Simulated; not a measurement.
# ReO6MgSr2, a composed functional: a self-consistent calculation at fixed positions

Program: an electronic-structure code (development build), plane waves with its own PAW datasets. The cell is a slab in vacuum. It was generated, and needn't be a real material.

## Input

Lengths are in Å, energies in eV and positions fractional. Keys for the starting density, mixing and convergence are left out.

```yaml
crystal:
  lattice:
    - [5.656619, 0.0, 0.0]
    - [2.876559, 4.878194, 0.0]
    - [0.0, 0.0, 16.810611]
  atoms:
    - { symbol: Re, position: [0.957064, 0.958515, 0.032499] }
    - { symbol: O, position: [0.124253, 0.122407, 0.100139] }
    - { symbol: O, position: [0.462025, 0.965706, 0.235891] }
    - { symbol: O, position: [0.458145, 0.46937, 0.237339] }
    - { symbol: O, position: [0.121916, 0.631748, 0.099859] }
    - { symbol: Mg, position: [0.289961, 0.301926, 0.16919] }
    - { symbol: O, position: [0.628352, 0.12273, 0.099662] }
    - { symbol: O, position: [0.961751, 0.45814, 0.235822] }
    - { symbol: Sr, position: [0.622601, 0.628322, 0.101604] }
    - { symbol: Sr, position: [0.952422, 0.969575, 0.237109] }
kpoints:
  mp_grid: { grid: [4, 4, 1], shift: [0.5, 0.5, 0.0] }
magnetization:
  spin_polarized: false
scf:
  occupations: { method: cold, width: 0.0139 }
  lower_state_search: "off"
hamiltonian:
  pseudopotentials: { kind: paw }
  xc: { exchange: r2scan, correlation: pbe }
basis:
  ecutwfc: 500
```

## Result

- Free energy: -23320.8775 eV per cell, -2332.0878 eV per atom (its zero depends on the PAW datasets)
- Energy extrapolated to zero smearing: -23320.8778 eV per cell
- Valence electrons: 81
- k-points at the start of the run: 8
- Spin: not polarised

Electrons near each atom are the smooth valence density's integral over a sphere (radii in Å: Re 1.40, O 0.95, Mg 1.40, Sr 1.40). The spheres may overlap, only waves up to 11 Å⁻¹ are summed, and the values aren't ionic charges.

| Atom | Electrons |
|---|---|
| Re 1 | 13.67 |
| O 2 | 5.64 |
| O 3 | 5.45 |
| O 4 | 5.45 |
| O 5 | 5.67 |
| Mg 6 | 10.12 |
| O 7 | 5.66 |
| O 8 | 5.46 |
| Sr 9 | 7.97 |
| Sr 10 | 7.93 |

Long-wave Fourier components of the smooth valence density, as its integral over the cell times exp(-iG·r), in electrons:

| h k l | d, Å | Re | Im |
|---|---|---|---|
| 0 0 1 | 16.811 | 43.5 | -55.4 |
| 0 0 2 | 8.405 | -10.8 | -42.8 |
| 0 0 3 | 5.604 | -12.8 | -5.84 |
| 1 1 0 | 4.915 | 4.33 | 9.61 |
| 0 1 0 | 4.878 | 9.20 | -3.64 |
| 1 0 0 | 4.873 | 9.34 | -3.46 |
| 1 1 1 | 4.717 | 11.1 | 9.86 |
| 1 1 -1 | 4.717 | 1.75 | 4.03 |
| 0 1 1 | 4.685 | 3.74 | -0.67 |
| 0 1 -1 | 4.685 | 14.7 | 0.67 |
| 1 0 1 | 4.680 | 4.07 | -1.09 |
| 1 0 -1 | 4.680 | 14.5 | 0.67 |
| 1 1 2 | 4.243 | 15.9 | 4.05 |
| 1 1 -2 | 4.243 | 6.34 | 0.36 |

This state isn't known to be the ground state.
